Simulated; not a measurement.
# Gd2Mo2C3, PBE: a self-consistent calculation at fixed positions

Program: an electronic-structure code (development build), plane waves with its own PAW datasets. The cell matches entry 8102897 of the Crystallography Open Database, at 1.039 times its volume per atom.

## Input

Lengths are in Å, energies in eV and positions fractional. Keys for the starting density, mixing and convergence are left out.

```yaml
crystal:
  lattice:
    - [0.0, 3.400119, 0.0]
    - [6.010337, -1.700059, 0.0]
    - [2.287736, 0.0, -5.360926]
  atoms:
    - { symbol: Gd, position: [0.39147, 0.78294, 0.81937] }
    - { symbol: Gd, position: [0.60853, 0.21706, 0.18063] }
    - { symbol: Mo, position: [0.15766, 0.31532, 0.6741] }
    - { symbol: Mo, position: [0.84234, 0.68468, 0.3259] }
    - { symbol: C, position: [0.2512, 0.5024, 0.268] }
    - { symbol: C, position: [0.7488, 0.4976, 0.732] }
    - { symbol: C, position: [0.0, 0.0, 0.0] }
kpoints:
  mp_grid: { grid: [6, 3, 4], shift: [0.5, 0.5, 0.5] }
magnetization:
  spin_polarized: false
scf:
  occupations: { method: fermi_dirac }
  lower_state_search: "off"
hamiltonian:
  pseudopotentials: { kind: paw }
  xc: pbe
basis:
  ecutwfc: 420
```

## Result

- Free energy: -29317.2073 eV per cell, -4188.1725 eV per atom (its zero depends on the PAW datasets)
- Energy extrapolated to zero smearing: -29316.4321 eV per cell
- Valence electrons: 76
- k-points at the start of the run: 36
- Spin: not polarised

Electrons near each atom are the smooth valence density's integral over a sphere (radii in Å: Gd 1.40, Mo 1.40, C 1.06). The spheres may overlap, only waves up to 11 Å⁻¹ are summed, and the values aren't ionic charges.

| Atom | Electrons |
|---|---|
| Gd 1 | 15.93 |
| Gd 2 | 15.93 |
| Mo 3 | 12.91 |
| Mo 4 | 12.91 |
| C 5 | 3.85 |
| C 6 | 3.85 |
| C 7 | 3.78 |

Long-wave Fourier components of the smooth valence density, as its integral over the cell times exp(-iG·r), in electrons:

| h k l | d, Å | Re | Im |
|---|---|---|---|
| 0 1 0 | 5.528 | -6.54 | 0.00 |
| 0 0 1 | 5.361 | 4.81 | 0.00 |
| 0 1 1 | 4.937 | 3.19 | 0.00 |
| 0 1 -1 | 3.261 | 14.5 | 0.00 |
| 1 0 0 | 3.250 | -5.69 | 0.00 |
| 1 -1 0 | 3.250 | -5.69 | 0.00 |
| 0 2 1 | 2.979 | -19.1 | 0.00 |
| 1 0 1 | 2.933 | 10.1 | 0.00 |
| 1 -1 -1 | 2.933 | 10.1 | 0.00 |
| 0 1 2 | 2.900 | -18.8 | 0.00 |
| 0 2 0 | 2.764 | -20.9 | 0.00 |
| 0 0 2 | 2.680 | -21.9 | 0.00 |
| 1 0 -1 | 2.647 | -24.0 | 0.00 |
| 1 -1 1 | 2.647 | -24.0 | 0.00 |

This state isn't known to be the ground state.
